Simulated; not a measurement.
# Sn2O10Na2Ta2, r2SCAN: a self-consistent calculation at fixed positions

Program: an electronic-structure code (development build), plane waves with its own PAW datasets. The cell is a known structure type with other elements put in, at an estimated volume. It was generated, and needn't be a real material.

## Input

Lengths are in Å, energies in eV and positions fractional. Keys for the starting density, mixing and convergence are left out.

```yaml
crystal:
  lattice:
    - [3.518213, 4.583355, 0.0]
    - [3.518213, -4.583355, 0.0]
    - [3.197156, 0.0, -6.90346]
  atoms:
    - { symbol: Sn, position: [0.3175, 0.6825, 0.75] }
    - { symbol: Sn, position: [0.6825, 0.3175, 0.25] }
    - { symbol: O, position: [0.3034, 0.893, 0.8873] }
    - { symbol: O, position: [0.107, 0.6966, 0.6127] }
    - { symbol: O, position: [0.6966, 0.107, 0.1127] }
    - { symbol: O, position: [0.893, 0.3034, 0.3873] }
    - { symbol: Na, position: [0.3301, 0.6699, 0.25] }
    - { symbol: Na, position: [0.6699, 0.3301, 0.75] }
    - { symbol: O, position: [0.0646, 0.9354, 0.25] }
    - { symbol: O, position: [0.9354, 0.0646, 0.75] }
    - { symbol: Ta, position: [0.0, 0.0, 0.0] }
    - { symbol: Ta, position: [0.0, 0.0, 0.5] }
    - { symbol: O, position: [0.6338, 0.7566, 0.5891] }
    - { symbol: O, position: [0.2434, 0.3662, 0.9109] }
    - { symbol: O, position: [0.3662, 0.2434, 0.4109] }
    - { symbol: O, position: [0.7566, 0.6338, 0.0891] }
kpoints:
  mp_grid: { grid: [4, 4, 3], shift: [0.5, 0.5, 0.5] }
magnetization:
  spin_polarized: false
scf:
  occupations: { method: fermi_dirac }
  lower_state_search: "off"
hamiltonian:
  pseudopotentials: { kind: paw }
  xc: r2scan
basis:
  ecutwfc: 500
```

## Result

- Free energy: -40637.3755 eV per cell, -2539.8360 eV per atom (its zero depends on the PAW datasets)
- Energy extrapolated to zero smearing: -40637.3755 eV per cell
- Valence electrons: 132
- k-points at the start of the run: 16
- Spin: not polarised

Electrons near each atom are the smooth valence density's integral over a sphere (radii in Å: Sn 1.40, O 0.95, Na 1.40, Ta 1.40). The spheres may overlap, only waves up to 11 Å⁻¹ are summed, and the values aren't ionic charges.

| Atom | Electrons |
|---|---|
| Sn 1 | 14.13 |
| Sn 2 | 14.13 |
| O 3 | 5.87 |
| O 4 | 5.87 |
| O 5 | 5.87 |
| O 6 | 5.87 |
| Na 7 | 8.23 |
| Na 8 | 8.23 |
| O 9 | 5.79 |
| O 10 | 5.79 |
| Ta 11 | 11.45 |
| Ta 12 | 11.45 |
| O 13 | 5.88 |
| O 14 | 5.88 |
| O 15 | 5.88 |
| O 16 | 5.88 |

Long-wave Fourier components of the smooth valence density, as its integral over the cell times exp(-iG·r), in electrons:

| h k l | d, Å | Re | Im |
|---|---|---|---|
| 0 1 0 | 5.239 | 11.1 | 0.00 |
| 1 0 0 | 5.239 | 11.1 | 0.00 |
| 0 1 1 | 5.107 | -12.0 | 0.00 |
| 1 0 1 | 5.107 | 12.0 | 0.00 |
| 1 -1 0 | 4.583 | 0.75 | 0.00 |
| 1 -1 -1 | 3.818 | 9.91 | 0.00 |
| 1 -1 1 | 3.818 | -9.91 | 0.00 |
| 0 1 -1 | 3.616 | 14.5 | 0.00 |
| 1 0 -1 | 3.616 | -14.5 | 0.00 |
| 0 1 2 | 3.487 | 36.5 | 0.00 |
| 1 0 2 | 3.487 | 36.5 | 0.00 |
| 0 0 2 | 3.452 | -15.5 | 0.00 |
| 1 1 0 | 3.192 | 45.0 | 0.00 |
| 1 1 2 | 3.075 | -24.8 | 0.00 |

This state isn't known to be the ground state.
